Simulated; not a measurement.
# Na4Cd2Si2O8, a composed functional: a self-consistent calculation at fixed positions

Program: an electronic-structure code (development build), plane waves with its own PAW datasets. The cell is a known structure type with other elements put in, then strained and with its atoms displaced. It was generated, and needn't be a real material.

## Input

Lengths are in Å, energies in eV and positions fractional. Keys for the starting density, mixing and convergence are left out.

```yaml
crystal:
  lattice:
    - [7.230636, 0.10151, -0.048202]
    - [0.078663, 5.71641, -0.024711]
    - [-0.045404, -0.023935, 5.340619]
  atoms:
    - { symbol: Na, position: [0.768165, 0.69962, 0.022049] }
    - { symbol: Na, position: [0.252975, 0.28862, 0.480818] }
    - { symbol: Na, position: [0.51515, 0.152468, 0.965268] }
    - { symbol: Na, position: [0.027953, 0.830161, 0.514953] }
    - { symbol: Cd, position: [0.995506, 0.204959, 0.998296] }
    - { symbol: Cd, position: [0.504914, 0.809636, 0.510219] }
    - { symbol: Si, position: [0.260635, 0.66394, 0.000283] }
    - { symbol: Si, position: [0.764911, 0.316723, 0.509195] }
    - { symbol: O, position: [0.728968, 0.623954, 0.427156] }
    - { symbol: O, position: [0.228397, 0.401478, 0.955866] }
    - { symbol: O, position: [0.567777, 0.14924, 0.425433] }
    - { symbol: O, position: [0.03489, 0.818558, 0.930522] }
    - { symbol: O, position: [0.942384, 0.215931, 0.363987] }
    - { symbol: O, position: [0.46347, 0.76052, 0.854263] }
    - { symbol: O, position: [0.283057, 0.674387, 0.258642] }
    - { symbol: O, position: [0.793493, 0.302983, 0.819171] }
kpoints:
  mp_grid: { grid: [3, 3, 4], shift: [0.5, 0.5, 0.0] }
magnetization:
  spin_polarized: false
scf:
  occupations: { method: fermi_dirac, width: 0.017 }
  lower_state_search: "off"
hamiltonian:
  pseudopotentials: { kind: paw }
  xc: { exchange: { rpw86: 0.68, pbe: 0.32 }, correlation: lda }
basis:
  ecutwfc: 420
```

## Result

- Free energy: -28656.5178 eV per cell, -1791.0324 eV per atom (its zero depends on the PAW datasets)
- Energy extrapolated to zero smearing: -28656.5178 eV per cell
- Valence electrons: 132
- k-points at the start of the run: 19
- Spin: not polarised

Electrons near each atom are the smooth valence density's integral over a sphere (radii in Å: Na 1.40, Cd 1.40, Si 1.40, O 0.95). The spheres may overlap, only waves up to 11 Å⁻¹ are summed, and the values aren't ionic charges.

| Atom | Electrons |
|---|---|
| Na 1 | 8.49 |
| Na 2 | 8.28 |
| Na 3 | 8.34 |
| Na 4 | 8.37 |
| Cd 5 | 19.49 |
| Cd 6 | 19.39 |
| Si 7 | 7.79 |
| Si 8 | 5.98 |
| O 9 | 5.78 |
| O 10 | 5.94 |
| O 11 | 5.76 |
| O 12 | 5.72 |
| O 13 | 5.92 |
| O 14 | 5.84 |
| O 15 | 6.06 |
| O 16 | 5.96 |

Long-wave Fourier components of the smooth valence density, as the integral over the cell of the density times exp(-iG·r), in electrons:

| h k l | d, Å | Re | Im |
|---|---|---|---|
| 1 0 0 | 7.228 | 1.34 | 2.19 |
| 0 1 0 | 5.715 | 7.05 | 0.86 |
| 0 0 1 | 5.340 | 2.20 | 0.37 |
| 1 1 0 | 4.544 | -2.86 | -20.0 |
| 1 -1 0 | 4.424 | -1.84 | 24.3 |
| 1 0 -1 | 4.326 | 25.3 | 2.83 |
| 1 0 1 | 4.265 | 20.5 | -1.91 |
| 0 1 -1 | 3.918 | -4.01 | -21.1 |
| 0 1 1 | 3.885 | -4.22 | -16.1 |
| 2 0 0 | 3.614 | 24.4 | 0.15 |
| 1 1 -1 | 3.489 | 3.95 | 2.10 |
| 1 1 1 | 3.433 | 7.26 | 3.50 |
| 1 -1 -1 | 3.411 | 0.45 | 5.23 |
| 1 -1 1 | 3.402 | 5.16 | -0.20 |

This state isn't known to be the ground state.
